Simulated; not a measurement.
# Ge2W, PBE: a self-consistent calculation at fixed positions

Program: an electronic-structure code (development build), plane waves with its own PAW datasets. The cell is strained, with displaced atoms. It was generated, and needn't be a real material.

## Input

Lengths are in Å, energies in eV and positions fractional. Keys for the starting density, mixing and convergence are left out.

```yaml
crystal:
  lattice:
    - [0.009961, 3.331889, 0.062554]
    - [3.2943, 0.009961, -0.019154]
    - [1.675762, 1.593749, -4.129289]
  atoms:
    - { symbol: Ge, position: [0.320705, 0.254612, 0.383594] }
    - { symbol: Ge, position: [0.698781, 0.766103, 0.639546] }
    - { symbol: W, position: [0.985359, 0.973527, 0.010792] }
kpoints:
  mp_grid: { grid: [6, 6, 4], shift: [0.5, 0.0, 0.0] }
magnetization:
  spin_polarized: false
scf:
  occupations: { method: fermi_dirac }
  lower_state_search: "off"
hamiltonian:
  pseudopotentials: { kind: paw }
  xc: pbe
basis:
  ecutwfc: 420
```

## Result

- Free energy: -18973.0733 eV per cell, -6324.3578 eV per atom (its zero depends on the PAW datasets)
- Energy extrapolated to zero smearing: -18973.0510 eV per cell
- Valence electrons: 42
- k-points at the start of the run: 72
- Spin: not polarised

Electrons near each atom are the smooth valence density's integral over a sphere (radii in Å: Ge 1.40, W 1.40). The spheres may overlap, only waves up to 11 Å⁻¹ are summed, and the values aren't ionic charges.

| Atom | Electrons |
|---|---|
| Ge 1 | 13.47 |
| Ge 2 | 13.51 |
| W 3 | 12.48 |

Long-wave Fourier components of the smooth valence density, as its integral over the cell times exp(-iG·r), in electrons:

| h k l | d, Å | Re | Im |
|---|---|---|---|
| 0 0 1 | 4.149 | -5.77 | 0.47 |
| 1 0 0 | 3.131 | 0.29 | 1.17 |
| 0 1 1 | 3.074 | -6.97 | 2.77 |
| 1 0 1 | 3.051 | -0.44 | 1.27 |
| 0 1 0 | 3.049 | 8.08 | 1.21 |
| 1 1 1 | 2.349 | 19.6 | -1.94 |
| 1 -1 0 | 2.334 | 20.1 | -0.32 |
| 1 0 -1 | 2.168 | 18.8 | 0.87 |
| 0 1 2 | 2.130 | 19.3 | -3.06 |
| 0 1 -1 | 2.106 | 14.6 | 1.05 |
| 1 0 2 | 2.090 | 18.0 | -3.09 |
| 0 0 2 | 2.074 | 3.48 | -0.46 |
| 1 -1 -1 | 2.065 | -0.95 | -0.42 |
| 1 1 0 | 2.060 | -9.98 | 2.84 |

This state isn't known to be the ground state.
